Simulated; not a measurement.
# Os3Tb3Ga9, a composed functional: a self-consistent calculation at fixed positions

Program: an electronic-structure code (development build), plane waves with its own PAW datasets. The cell matches entry 1536155 of the Crystallography Open Database, at 0.972 times its volume per atom.

## Input

Lengths are in Å, energies in eV and positions fractional. Keys for the starting density, mixing and convergence are left out.

```yaml
crystal:
  lattice:
    - [6.3469, 0.0, 0.0]
    - [0.0, 6.3469, 0.0]
    - [0.0, 0.0, 6.3469]
  atoms:
    - { symbol: Os, position: [0.0, 0.5, 0.5] }
    - { symbol: Os, position: [0.5, 0.0, 0.5] }
    - { symbol: Os, position: [0.5, 0.5, 0.0] }
    - { symbol: Tb, position: [0.5, 0.0, 0.0] }
    - { symbol: Tb, position: [0.0, 0.5, 0.0] }
    - { symbol: Tb, position: [0.0, 0.0, 0.5] }
    - { symbol: Ga, position: [0.0, 0.0, 0.0] }
    - { symbol: Ga, position: [0.29015, 0.29015, 0.29015] }
    - { symbol: Ga, position: [0.70985, 0.29015, 0.29015] }
    - { symbol: Ga, position: [0.70985, 0.70985, 0.29015] }
    - { symbol: Ga, position: [0.29015, 0.70985, 0.29015] }
    - { symbol: Ga, position: [0.29015, 0.70985, 0.70985] }
    - { symbol: Ga, position: [0.70985, 0.70985, 0.70985] }
    - { symbol: Ga, position: [0.70985, 0.29015, 0.70985] }
    - { symbol: Ga, position: [0.29015, 0.29015, 0.70985] }
kpoints:
  mp_grid: { grid: [3, 3, 3], shift: [0.0, 0.0, 0.0] }
magnetization:
  spin_polarized: false
scf:
  occupations: { method: fermi_dirac, width: 0.0135 }
  lower_state_search: "off"
hamiltonian:
  pseudopotentials: { kind: paw }
  xc: { exchange: { pbe: 0.48, rpw86: 0.52 }, correlation: pbesol }
basis:
  ecutwfc: 420
```

## Result

- Free energy: -98516.8380 eV per cell, -6567.7892 eV per atom (its zero depends on the PAW datasets)
- Energy extrapolated to zero smearing: -98516.8112 eV per cell
- Valence electrons: 222
- k-points at the start of the run: 4
- Spin: not polarised

Electrons near each atom are the smooth valence density's integral over a sphere (radii in Å: Os 1.40, Tb 1.40, Ga 1.40). The spheres may overlap, only waves up to 11 Å⁻¹ are summed, and the values aren't ionic charges.

| Atom | Electrons |
|---|---|
| Os 1 | 14.99 |
| Os 2 | 14.99 |
| Os 3 | 14.99 |
| Tb 4 | 17.02 |
| Tb 5 | 17.02 |
| Tb 6 | 17.02 |
| Ga 7 | 11.90 |
| Ga 8 | 12.38 |
| Ga 9 | 12.38 |
| Ga 10 | 12.38 |
| Ga 11 | 12.38 |
| Ga 12 | 12.38 |
| Ga 13 | 12.38 |
| Ga 14 | 12.38 |
| Ga 15 | 12.38 |

Long-wave Fourier components of the smooth valence density, as its integral over the cell times exp(-iG·r), in electrons:

| h k l | d, Å | Re | Im |
|---|---|---|---|
| 0 0 1 | 6.347 | -9.06 | 0.00 |
| 0 1 0 | 6.347 | -9.06 | 0.00 |
| 1 0 0 | 6.347 | -9.06 | 0.00 |
| 0 1 1 | 4.488 | -11.0 | 0.00 |
| 0 1 -1 | 4.488 | -11.0 | 0.00 |
| 1 0 1 | 4.488 | -11.0 | 0.00 |
| 1 0 -1 | 4.488 | -11.0 | 0.00 |
| 1 1 0 | 4.488 | -11.0 | 0.00 |
| 1 -1 0 | 4.488 | -11.0 | 0.00 |
| 1 1 1 | 3.664 | 1.45 | 0.00 |
| 1 1 -1 | 3.664 | 1.45 | 0.00 |
| 1 -1 1 | 3.664 | 1.45 | 0.00 |
| 1 -1 -1 | 3.664 | 1.45 | 0.00 |
| 0 0 2 | 3.173 | 8.96 | 0.00 |

A later search on this cell and these settings reached a state 16 meV per atom lower, so the state above isn't the ground state.
